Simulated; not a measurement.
# Na2LiHgF6, HSE06: a self-consistent calculation at fixed positions

Program: an electronic-structure code (development build), plane waves with its own PAW datasets. The cell is a known structure type with other elements put in, then strained and with its atoms displaced. It was generated, and needn't be a real material.

## Input

Lengths are in Å, energies in eV and positions fractional. Keys for the starting density, mixing and convergence are left out.

```yaml
crystal:
  lattice:
    - [-0.018882, 3.643693, 3.695764]
    - [3.695858, 0.009532, 3.667351]
    - [3.70441, 3.623831, 0.00098]
  atoms:
    - { symbol: Na, position: [0.231266, 0.242498, 0.264568] }
    - { symbol: Na, position: [0.757812, 0.758184, 0.736758] }
    - { symbol: Li, position: [0.496263, 0.480315, 0.54301] }
    - { symbol: Hg, position: [0.004767, 0.009845, 0.014636] }
    - { symbol: F, position: [0.7694, 0.23703, 0.219158] }
    - { symbol: F, position: [0.227212, 0.750668, 0.248871] }
    - { symbol: F, position: [0.233986, 0.771593, 0.756923] }
    - { symbol: F, position: [0.76582, 0.221042, 0.767396] }
    - { symbol: F, position: [0.208976, 0.270376, 0.742194] }
    - { symbol: F, position: [0.748982, 0.771835, 0.218037] }
kpoints:
  mp_grid: { grid: [3, 3, 3], shift: [0, 0, 0] }
magnetization:
  spin_polarized: false
scf:
  occupations: { method: gaussian, width: 0.0256 }
hamiltonian:
  pseudopotentials: { kind: paw }
  xc: hse06
basis:
  ecutwfc: 420
```

## Result

The hybrid ran on the mesh above. Its free energy and density were then corrected to a 4×4×4 mesh, by adding the change that a PBE run showed between the two meshes.

- Free energy: -21830.8869 eV per cell, -2183.0887 eV per atom (its zero depends on the PAW datasets)
- Valence electrons: 83
- k-points at the start of the run: 14
- Spin: not polarised

Electrons near each atom are the smooth valence density's integral over a sphere (radii in Å: Na 1.40, Li 1.40, Hg 1.40, F 0.96). The spheres may overlap, only waves up to 11 Å⁻¹ are summed, and the values aren't ionic charges.

| Atom | Electrons |
|---|---|
| Na 1 | 8.24 |
| Na 2 | 8.24 |
| Li 3 | 4.27 |
| Hg 4 | 22.90 |
| F 5 | 7.21 |
| F 6 | 7.11 |
| F 7 | 6.90 |
| F 8 | 6.99 |
| F 9 | 7.07 |
| F 10 | 6.95 |

Long-wave Fourier components of the smooth valence density, as its integral over the cell times exp(-iG·r), in electrons:

| h k l | d, Å | Re | Im |
|---|---|---|---|
| 1 0 0 | 4.267 | 18.8 | -0.26 |
| 1 1 1 | 4.238 | 15.3 | -2.27 |
| 0 0 1 | 4.236 | 14.9 | -0.60 |
| 0 1 0 | 4.223 | 16.3 | -1.08 |
| 0 1 1 | 3.709 | 14.5 | -2.58 |
| 1 1 0 | 3.681 | 14.0 | -0.56 |
| 1 0 1 | 3.629 | 13.7 | 1.57 |
| 1 0 -1 | 2.623 | 15.2 | 3.20 |
| 1 2 1 | 2.603 | 14.7 | -0.84 |
| 1 -1 0 | 2.598 | 15.2 | 3.76 |
| 2 1 1 | 2.595 | 15.2 | -4.86 |
| 1 1 2 | 2.591 | 14.6 | -2.08 |
| 0 1 -1 | 2.574 | 15.1 | 1.22 |
| 1 -1 -1 | 2.239 | 6.47 | 1.20 |

This state isn't known to be the ground state.
